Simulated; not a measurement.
# Ag2Hg2As2S6, r2SCAN: a self-consistent calculation at fixed positions

Program: an electronic-structure code (development build), plane waves with its own PAW datasets. The cell is strained, with displaced atoms. It was generated, and needn't be a real material.

## Input

Lengths are in Å, energies in eV and positions fractional. Keys for the starting density, mixing and convergence are left out.

```yaml
crystal:
  lattice:
    - [-7.743588, -0.039622, -0.052081]
    - [-1.422911, -5.589129, 2.962057]
    - [-1.365082, 5.62268, 3.052191]
  atoms:
    - { symbol: Ag, position: [0.761533, 0.953994, 0.015095] }
    - { symbol: Ag, position: [0.210552, 0.026306, 0.965362] }
    - { symbol: Hg, position: [0.206126, 0.694579, 0.333786] }
    - { symbol: Hg, position: [0.719657, 0.304528, 0.679207] }
    - { symbol: As, position: [0.742599, 0.619807, 0.343366] }
    - { symbol: As, position: [0.252189, 0.31258, 0.612468] }
    - { symbol: S, position: [0.578714, 0.40902, 0.426005] }
    - { symbol: S, position: [0.080071, 0.404807, 0.370058] }
    - { symbol: S, position: [0.031473, 0.181831, 0.735695] }
    - { symbol: S, position: [0.543952, 0.765077, 0.211557] }
    - { symbol: S, position: [0.54873, 0.02894, 0.73161] }
    - { symbol: S, position: [0.067945, 0.756855, 0.0315] }
kpoints:
  mp_grid: { grid: [3, 4, 4], shift: [0.5, 0.0, 0.5] }
magnetization:
  spin_polarized: false
scf:
  occupations: { method: methfessel_paxton, width: 0.0167 }
  lower_state_search: "off"
hamiltonian:
  pseudopotentials: { kind: paw }
  xc: r2scan
basis:
  ecutwfc: 500
```

## Result

- Free energy: -58027.9434 eV per cell, -4835.6619 eV per atom (its zero depends on the PAW datasets)
- Energy extrapolated to zero smearing: -58027.9434 eV per cell
- Valence electrons: 144
- k-points at the start of the run: 24
- Spin: not polarised

Electrons near each atom are the smooth valence density's integral over a sphere (radii in Å: Ag 1.40, Hg 1.40, As 1.40, S 1.32). The spheres may overlap, only waves up to 11 Å⁻¹ are summed, and the values aren't ionic charges.

| Atom | Electrons |
|---|---|
| Ag 1 | 17.96 |
| Ag 2 | 18.13 |
| Hg 3 | 18.58 |
| Hg 4 | 18.60 |
| As 5 | 14.18 |
| As 6 | 13.84 |
| S 7 | 5.41 |
| S 8 | 5.40 |
| S 9 | 5.40 |
| S 10 | 5.39 |
| S 11 | 5.27 |
| S 12 | 5.33 |

Long-wave Fourier components of the smooth valence density, as the integral over the cell of the density times exp(-iG·r), in electrons:

| h k l | d, Å | Re | Im |
|---|---|---|---|
| 1 0 0 | 7.047 | 6.06 | 0.61 |
| 0 1 -1 | 5.605 | -0.03 | -1.80 |
| 0 0 1 | 5.348 | -2.68 | -1.37 |
| 0 1 0 | 5.277 | 5.70 | -1.94 |
| 1 0 1 | 5.270 | 3.33 | -0.88 |
| 1 1 0 | 5.261 | 5.51 | -0.25 |
| 1 1 -1 | 4.421 | -4.63 | -1.86 |
| 1 -1 1 | 4.353 | 13.6 | 2.88 |
| 1 0 -1 | 3.671 | 11.2 | 5.31 |
| 1 -1 0 | 3.628 | 0.38 | -6.17 |
| 2 1 0 | 3.612 | -2.66 | 3.70 |
| 2 0 1 | 3.596 | -3.91 | 3.30 |
| 2 0 0 | 3.523 | -58.5 | -30.9 |
| 1 1 1 | 3.314 | 1.45 | 2.44 |

This state isn't known to be the ground state.
